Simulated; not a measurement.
# Tb, a composed functional: a self-consistent calculation at fixed positions

Program: an electronic-structure code (development build), plane waves with its own PAW datasets. The cell is a known structure type with other elements put in, then strained and with its atoms displaced. It was generated, and needn't be a real material.

## Input

Lengths are in Å, energies in eV and positions fractional. Keys for the starting density, mixing and convergence are left out.

```yaml
crystal:
  lattice:
    - [-2.19643, 2.218438, 2.157654]
    - [2.249282, -2.20271, 2.194776]
    - [2.156999, 2.163279, -2.141925]
  atoms:
    - { symbol: Tb, position: [0.976345, 0.980577, 0.961599] }
kpoints:
  mp_grid: { grid: [6, 6, 6], shift: [0.0, 0.5, 0.0] }
magnetization:
  spin_polarized: false
scf:
  occupations: { method: fermi_dirac }
  lower_state_search: "off"
hamiltonian:
  pseudopotentials: { kind: paw }
  xc: { exchange: pbe, correlation: lyp }
basis:
  ecutwfc: 420
```

## Result

- Free energy: -9930.3600 eV per cell, -9930.3600 eV per atom (its zero depends on the PAW datasets)
- Energy extrapolated to zero smearing: -9930.1194 eV per cell
- Valence electrons: 19
- k-points at the start of the run: 108
- Spin: not polarised

Electrons near each atom are the smooth valence density's integral over a sphere (radii in Å: Tb 1.40). The spheres may overlap, only waves up to 11 Å⁻¹ are summed, and the values aren't ionic charges.

| Atom | Electrons |
|---|---|
| Tb 1 | 16.80 |

Long-wave Fourier components of the smooth valence density, as its integral over the cell times exp(-iG·r), in electrons:

| h k l | d, Å | Re | Im |
|---|---|---|---|
| 1 -1 0 | 3.135 | 12.0 | 0.32 |
| 0 1 0 | 3.134 | 11.9 | 1.46 |
| 1 0 0 | 3.099 | 11.8 | 1.77 |
| 0 0 1 | 3.079 | 11.5 | 2.83 |
| 0 1 -1 | 3.076 | 11.8 | -1.41 |
| 1 0 -1 | 3.059 | 11.8 | -1.09 |
| 1 -1 -1 | 2.202 | 8.67 | -1.89 |
| 1 -1 1 | 2.191 | 8.51 | 2.33 |
| 1 1 -1 | 2.176 | 8.74 | 0.26 |
| 1 -2 0 | 1.817 | 6.75 | -0.65 |
| 1 -2 1 | 1.802 | 6.63 | 0.97 |
| 0 1 1 | 1.799 | 6.24 | 2.37 |
| 0 2 -1 | 1.797 | 6.66 | 0.02 |
| 2 -1 0 | 1.796 | 6.55 | 1.16 |

This state isn't known to be the ground state.
